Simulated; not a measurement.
# Br2, r2SCAN: a self-consistent calculation at fixed positions

Program: an electronic-structure code (development build), plane waves with its own PAW datasets. The system is an isolated atom, molecule or cluster in a periodic box.

## Input

Lengths are in Å, energies in eV and positions fractional. Keys for the starting density, mixing and convergence are left out.

```yaml
crystal:
  lattice:
    - [11.537181, 0.0, 0.0]
    - [0.0, 13.360705, 0.0]
    - [0.0, 0.0, 13.48689]
  atoms:
    - { symbol: Br, position: [0.596225, 0.915679, 0.980561] }
    - { symbol: Br, position: [0.528286, 0.041444, 0.85251] }
kpoints:
  mp_grid: { grid: [1, 1, 1], shift: [0.0, 0.0, 0.0] }
magnetization:
  spin_polarized: false
scf:
  occupations: { method: fermi_dirac }
  lower_state_search: "off"
hamiltonian:
  pseudopotentials: { kind: paw }
  xc: r2scan
basis:
  ecutwfc: 500
```

## Result

- Free energy: -5585.0270 eV per cell, -2792.5135 eV per atom (its zero depends on the PAW datasets)
- Energy extrapolated to zero smearing: -5585.0264 eV per cell
- Valence electrons: 14
- k-points at the start of the run: 1
- Spin: not polarised

Electrons near each atom are the smooth valence density's integral over a sphere (radii in Å: Br 1.40). The spheres may overlap, only waves up to 11 Å⁻¹ are summed, and the values aren't ionic charges.

| Atom | Electrons |
|---|---|
| Br 1 | 5.84 |
| Br 2 | 5.84 |

Long-wave Fourier components of the smooth valence density, as its integral over the cell times exp(-iG·r), in electrons:

| h k l | d, Å | Re | Im |
|---|---|---|---|
| 0 0 1 | 13.487 | 10.7 | 6.17 |
| 0 1 0 | 13.361 | 12.2 | 1.66 |
| 1 0 0 | 11.537 | -11.9 | 4.89 |
| 0 1 1 | 9.492 | 10.0 | 7.78 |
| 0 1 -1 | 9.492 | 8.35 | -3.43 |
| 1 0 1 | 8.767 | -10.2 | -1.37 |
| 1 0 -1 | 8.767 | -7.48 | 9.73 |
| 1 1 0 | 8.732 | -11.9 | 3.11 |
| 1 -1 0 | 8.732 | -8.94 | 5.19 |
| 1 1 1 | 7.330 | -11.2 | -3.08 |
| 1 1 -1 | 7.330 | -7.11 | 7.05 |
| 1 -1 1 | 7.330 | -6.51 | 0.01 |
| 1 -1 -1 | 7.330 | -5.79 | 10.1 |
| 0 0 2 | 6.743 | 4.07 | 7.07 |

This state isn't known to be the ground state.
